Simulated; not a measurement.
# Ge8Er4La4, PBE: a self-consistent calculation at fixed positions

Program: an electronic-structure code (development build), plane waves with its own PAW datasets. The cell is a known structure type with other elements put in, then strained and with its atoms displaced. It was generated, and needn't be a real material.

## Input

Lengths are in Å, energies in eV and positions fractional. Keys for the starting density, mixing and convergence are left out.

```yaml
crystal:
  lattice:
    - [0.004651, -0.026732, 9.728281]
    - [4.580651, 0.004947, 0.002209]
    - [2.297312, 8.691673, -4.886942]
  atoms:
    - { symbol: Ge, position: [0.589045, 0.416108, 0.171647] }
    - { symbol: Ge, position: [0.411299, 0.584535, 0.826737] }
    - { symbol: Er, position: [0.717916, 0.766984, 0.430034] }
    - { symbol: Er, position: [0.285925, 0.219451, 0.560399] }
    - { symbol: Ge, position: [0.639347, 0.207137, 0.587606] }
    - { symbol: Ge, position: [0.045952, 0.805584, 0.41414] }
    - { symbol: Ge, position: [0.361835, 0.789746, 0.416025] }
    - { symbol: Ge, position: [0.947799, 0.202929, 0.592136] }
    - { symbol: La, position: [0.391699, 0.359783, 0.285914] }
    - { symbol: La, position: [0.113188, 0.659211, 0.711917] }
    - { symbol: La, position: [0.609451, 0.649201, 0.710367] }
    - { symbol: La, position: [0.898672, 0.357639, 0.285241] }
    - { symbol: Ge, position: [0.072745, 0.439479, 0.141941] }
    - { symbol: Ge, position: [0.927476, 0.581118, 0.859189] }
    - { symbol: Er, position: [0.265616, 0.988008, 0.996169] }
    - { symbol: Er, position: [0.727551, 0.002836, 0.996434] }
kpoints:
  mp_grid: { grid: [2, 4, 2], shift: [0.5, 0.0, 0.0] }
magnetization:
  spin_polarized: false
scf:
  occupations: { method: fermi_dirac }
  lower_state_search: "off"
hamiltonian:
  pseudopotentials: { kind: paw }
  xc: pbe
basis:
  ecutwfc: 420
```

## Result

- Free energy: -107703.9914 eV per cell, -6731.4995 eV per atom (its zero depends on the PAW datasets)
- Energy extrapolated to zero smearing: -107702.8243 eV per cell
- Valence electrons: 244
- k-points at the start of the run: 8
- Spin: not polarised

Electrons near each atom are the smooth valence density's integral over a sphere (radii in Å: Ge 1.40, Er 1.40, La 1.40). The spheres may overlap, only waves up to 11 Å⁻¹ are summed, and the values aren't ionic charges.

| Atom | Electrons |
|---|---|
| Ge 1 | 13.03 |
| Ge 2 | 13.08 |
| Er 3 | 20.05 |
| Er 4 | 20.05 |
| Ge 5 | 13.14 |
| Ge 6 | 13.18 |
| Ge 7 | 13.14 |
| Ge 8 | 13.08 |
| La 9 | 8.67 |
| La 10 | 8.69 |
| La 11 | 8.70 |
| La 12 | 8.68 |
| Ge 13 | 13.00 |
| Ge 14 | 12.94 |
| Er 15 | 19.95 |
| Er 16 | 19.94 |

Long-wave Fourier components of the smooth valence density, as its integral over the cell times exp(-iG·r), in electrons:

| h k l | d, Å | Re | Im |
|---|---|---|---|
| 0 0 1 | 8.676 | -21.8 | 0.43 |
| 1 0 -1 | 8.505 | -3.68 | 0.54 |
| 1 0 0 | 8.466 | -4.02 | 0.06 |
| 1 0 -2 | 4.984 | 2.86 | -1.44 |
| 1 0 1 | 4.960 | 4.67 | -0.12 |
| 2 0 -1 | 4.864 | 2.19 | -1.89 |
| 0 1 1 | 4.431 | -1.61 | 4.12 |
| 0 1 0 | 4.427 | -3.11 | 3.18 |
| 0 0 2 | 4.338 | 38.6 | 1.84 |
| 2 0 -2 | 4.253 | -18.6 | 2.40 |
| 2 0 0 | 4.233 | -21.1 | -0.21 |
| 1 1 0 | 4.146 | -9.93 | 0.17 |
| 1 -1 -1 | 4.143 | -16.2 | 2.24 |
| 1 -1 -2 | 3.745 | -0.01 | -5.92 |

This state isn't known to be the ground state.
